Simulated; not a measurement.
# F8Na3C, revPBE: a self-consistent calculation at fixed positions

Program: an electronic-structure code (development build), plane waves with its own PAW datasets. The cell is a crystal's, with a point defect. It was generated, and needn't be a real material.

## Input

Lengths are in Å, energies in eV and positions fractional. Keys for the starting density, mixing and convergence are left out.

```yaml
crystal:
  lattice:
    - [0.00436, 4.97641, 0.04073]
    - [5.138613, 0.00436, -0.020481]
    - [2.591902, 2.449785, -5.095468]
  atoms:
    - { symbol: F, position: [0.995174, 0.999574, 0.998022] }
    - { symbol: Na, position: [0.244131, 0.757415, 0.493418] }
    - { symbol: Na, position: [0.75468, 0.254289, 0.512877] }
    - { symbol: Na, position: [0.494633, 0.488487, 0.998865] }
    - { symbol: F, position: [0.344151, 0.342417, 0.769435] }
    - { symbol: F, position: [0.345975, 0.87958, 0.770821] }
    - { symbol: F, position: [0.852391, 0.877819, 0.768067] }
    - { symbol: F, position: [0.885132, 0.337293, 0.789581] }
    - { symbol: F, position: [0.662646, 0.119628, 0.232171] }
    - { symbol: F, position: [0.632781, 0.642994, 0.23331] }
    - { symbol: C, position: [0.113904, 0.644154, 0.235377] }
    - { symbol: F, position: [0.132963, 0.105641, 0.228927] }
kpoints:
  mp_grid: { grid: [4, 4, 4], shift: [0.0, 0.0, 0.5] }
magnetization:
  spin_polarized: false
scf:
  occupations: { method: methfessel_paxton, width: 0.0325 }
  lower_state_search: "off"
hamiltonian:
  pseudopotentials: { kind: paw }
  xc: revpbe
basis:
  ecutwfc: 420
```

## Result

- Free energy: -11177.9898 eV per cell, -931.4991 eV per atom (its zero depends on the PAW datasets)
- Energy extrapolated to zero smearing: -11177.9896 eV per cell
- Valence electrons: 87
- k-points at the start of the run: 32
- Spin: not polarised

Electrons near each atom are the smooth valence density's integral over a sphere (radii in Å: F 0.96, Na 1.40, C 1.06). The spheres may overlap, only waves up to 11 Å⁻¹ are summed, and the values aren't ionic charges.

| Atom | Electrons |
|---|---|
| F 1 | 6.35 |
| Na 2 | 8.67 |
| Na 3 | 8.66 |
| Na 4 | 8.73 |
| F 5 | 6.55 |
| F 6 | 6.53 |
| F 7 | 6.56 |
| F 8 | 6.55 |
| F 9 | 6.54 |
| F 10 | 6.56 |
| C 11 | 2.84 |
| F 12 | 6.57 |

Long-wave Fourier components of the smooth valence density, as its integral over the cell times exp(-iG·r), in electrons:

| h k l | d, Å | Re | Im |
|---|---|---|---|
| 0 0 1 | 5.105 | 4.96 | 3.75 |
| 0 1 1 | 4.605 | 0.52 | -3.18 |
| 0 1 0 | 4.575 | 4.95 | -3.53 |
| 1 0 0 | 4.502 | -0.81 | 2.30 |
| 1 0 1 | 4.445 | 2.47 | 3.11 |
| 1 1 1 | 3.578 | -4.81 | -1.46 |
| 1 -1 0 | 3.571 | 2.57 | 1.17 |
| 1 -1 -1 | 2.950 | 25.6 | 4.00 |
| 1 1 0 | 2.938 | 24.7 | -3.27 |
| 1 1 2 | 2.922 | 25.6 | 3.00 |
| 1 -1 1 | 2.903 | 24.0 | -2.57 |
| 0 1 2 | 2.848 | -7.70 | 0.79 |
| 1 0 -1 | 2.830 | -5.02 | -2.01 |
| 0 1 -1 | 2.827 | -2.20 | 0.07 |

This state isn't known to be the ground state.
